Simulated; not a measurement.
# CH4, a composed functional: a self-consistent calculation at fixed positions

Program: an electronic-structure code (development build), plane waves with its own PAW datasets. The system is an isolated atom, molecule or cluster in a periodic box.

## Input

Lengths are in Å, energies in eV and positions fractional. Keys for the starting density, mixing and convergence are left out.

```yaml
crystal:
  lattice:
    - [9.591278, 0.0, 0.0]
    - [0.0, 9.564308, 0.0]
    - [0.0, 0.0, 9.968495]
  atoms:
    - { symbol: C, position: [0.495855548, 0.517588891, 0.5043253], spin: 1.0 }
    - { symbol: H, position: [0.421479817, 0.516575426, 0.585597622], spin: 0.0 }
    - { symbol: H, position: [0.441281774, 0.548082657, 0.414402378], spin: 0.0 }
    - { symbol: H, position: [0.532310107, 0.414050457, 0.49322699], spin: 0.0 }
    - { symbol: H, position: [0.578520183, 0.585949543, 0.526273517], spin: 0.0 }
kpoints:
  mp_grid: { grid: [1, 1, 1], shift: [0, 0, 0] }
magnetization:
  spin_polarized: true
scf:
  occupations: { method: fermi_dirac }
hamiltonian:
  pseudopotentials: { kind: paw }
  xc:
    exchange: pbe
    correlation: pbe
    exx: { coeff: 0.212, omega: 0.339 }
basis:
  ecutwfc: 420
total_charge: 1
```

## Result

- Free energy: -303.8766 eV per cell, -60.7753 eV per atom (its zero depends on the PAW datasets)
- Energy extrapolated to zero smearing: -303.8765 eV per cell
- Valence electrons: 7
- k-points at the start of the run: 1
- Spin: collinear
- Total spin moment of the cell: about 1.0 μB

Electrons near each atom are the smooth valence density's integral over a sphere (radii in Å: C 1.06, H 0.66). The spheres may overlap, only waves up to 11 Å⁻¹ are summed, and the values aren't ionic charges. The spin moments are the program's own, from other spheres that don't overlap.

| Atom | Electrons | Spin moment, μB |
|---|---|---|
| C 1 | 4.49 | 0.11 |
| H 2 | 0.69 | 0.18 |
| H 3 | 0.80 | 0.07 |
| H 4 | 0.84 | 0.05 |
| H 5 | 0.90 | 0.00 |

Long-wave Fourier components of the smooth valence density, as its integral over the cell times exp(-iG·r), in electrons:

| h k l | d, Å | Re | Im |
|---|---|---|---|
| 0 0 1 | 9.969 | -6.56 | 0.16 |
| 1 0 0 | 9.591 | -6.47 | -0.15 |
| 0 1 0 | 9.564 | -6.43 | 0.72 |
| 1 0 1 | 6.912 | 6.02 | -0.05 |
| 1 0 -1 | 6.912 | 6.12 | 0.22 |
| 0 1 1 | 6.902 | 6.03 | -0.81 |
| 0 1 -1 | 6.902 | 6.01 | -0.50 |
| 1 1 0 | 6.772 | 5.95 | -0.45 |
| 1 -1 0 | 6.772 | 5.95 | 0.82 |
| 1 1 1 | 5.602 | -5.55 | 0.53 |
| 1 1 -1 | 5.602 | -5.59 | 0.37 |
| 1 -1 1 | 5.602 | -5.54 | -0.53 |
| 1 -1 -1 | 5.602 | -5.64 | -0.88 |
| 0 0 2 | 4.984 | 5.40 | -0.29 |

This state isn't known to be the ground state.
